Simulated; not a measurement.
# V2As2, PBE +U: a self-consistent calculation at fixed positions

Program: an electronic-structure code (development build), plane waves with its own PAW datasets. The cell is a known structure type with other elements put in, at an estimated volume. It was generated, and needn't be a real material.

## Input

Lengths are in Å, energies in eV and positions fractional. Keys for the starting density, mixing and convergence are left out.

```yaml
crystal:
  lattice:
    - [5.38797165, 2.69398582, 2.69398582]
    - [2.69398582, 5.38797165, 2.69398582]
    - [2.69398582, 2.69398582, 5.38797165]
  symmetry: { detect: false, time_reversal: true }
  atoms:
    - { symbol: V, position: [0.0, 0.0, 0.0], spin: 2.0 }
    - { symbol: V, position: [0.5, 0.5, 0.5], spin: -2.0 }
    - { symbol: As, position: [0.25, 0.25, 0.25] }
    - { symbol: As, position: [0.75, 0.75, 0.75] }
kpoints:
  mp_grid: { grid: [6, 6, 6], shift: [0.5, 0.5, 0.5] }
magnetization:
  spin_polarized: true
scf:
  occupations: { method: gaussian, width: 0.023 }
hamiltonian:
  pseudopotentials: { kind: paw }
  xc: pbe
  hubbard:
    sites: [{ species: V, l: d, u_eff: 3.26 }]
    projectors: all-electron-ortho-atomic
basis:
  ecutwfc: 420
```

## Result

- Free energy: -15532.9201 eV per cell, -3883.2300 eV per atom (its zero depends on the PAW datasets)
- Energy extrapolated to zero smearing: -15532.9199 eV per cell
- Valence electrons: 56
- k-points at the start of the run: 108
- Spin: collinear
- Total spin moment of the cell: about -0.7 μB

Electrons near each atom are the smooth valence density's integral over a sphere (radii in Å: V 1.40, As 1.40). The spheres may overlap, only waves up to 11 Å⁻¹ are summed, and the values aren't ionic charges. The spin moments are the program's own, from other spheres that don't overlap.

| Atom | Electrons | Spin moment, μB |
|---|---|---|
| V 1 | 11.84 | 2.23 |
| V 2 | 11.91 | -2.62 |
| As 3 | 14.17 | -0.06 |
| As 4 | 14.17 | -0.06 |

Long-wave Fourier components of the smooth valence density, as the integral over the cell of the density times exp(-iG·r), in electrons:

| h k l | d, Å | Re | Im |
|---|---|---|---|
| 1 1 1 | 6.221 | -0.04 | 0.00 |
| 0 0 1 | 3.249 | -0.05 | 0.00 |
| 0 1 0 | 3.249 | -0.04 | 0.00 |
| 1 0 0 | 3.249 | -0.05 | 0.00 |
| 0 1 1 | 3.111 | -3.61 | 0.00 |
| 1 0 1 | 3.111 | -3.56 | 0.00 |
| 1 1 0 | 3.111 | -3.61 | 0.00 |
| 2 2 2 | 3.111 | -3.60 | 0.00 |
| 1 1 2 | 2.694 | 33.9 | 0.00 |
| 1 2 1 | 2.694 | 33.9 | 0.00 |
| 2 1 1 | 2.694 | 33.9 | 0.00 |
| 1 2 2 | 2.472 | -0.13 | 0.00 |
| 2 2 1 | 2.472 | -0.13 | 0.00 |
| 2 2 3 | 2.074 | -0.02 | 0.00 |

This state isn't known to be the ground state.
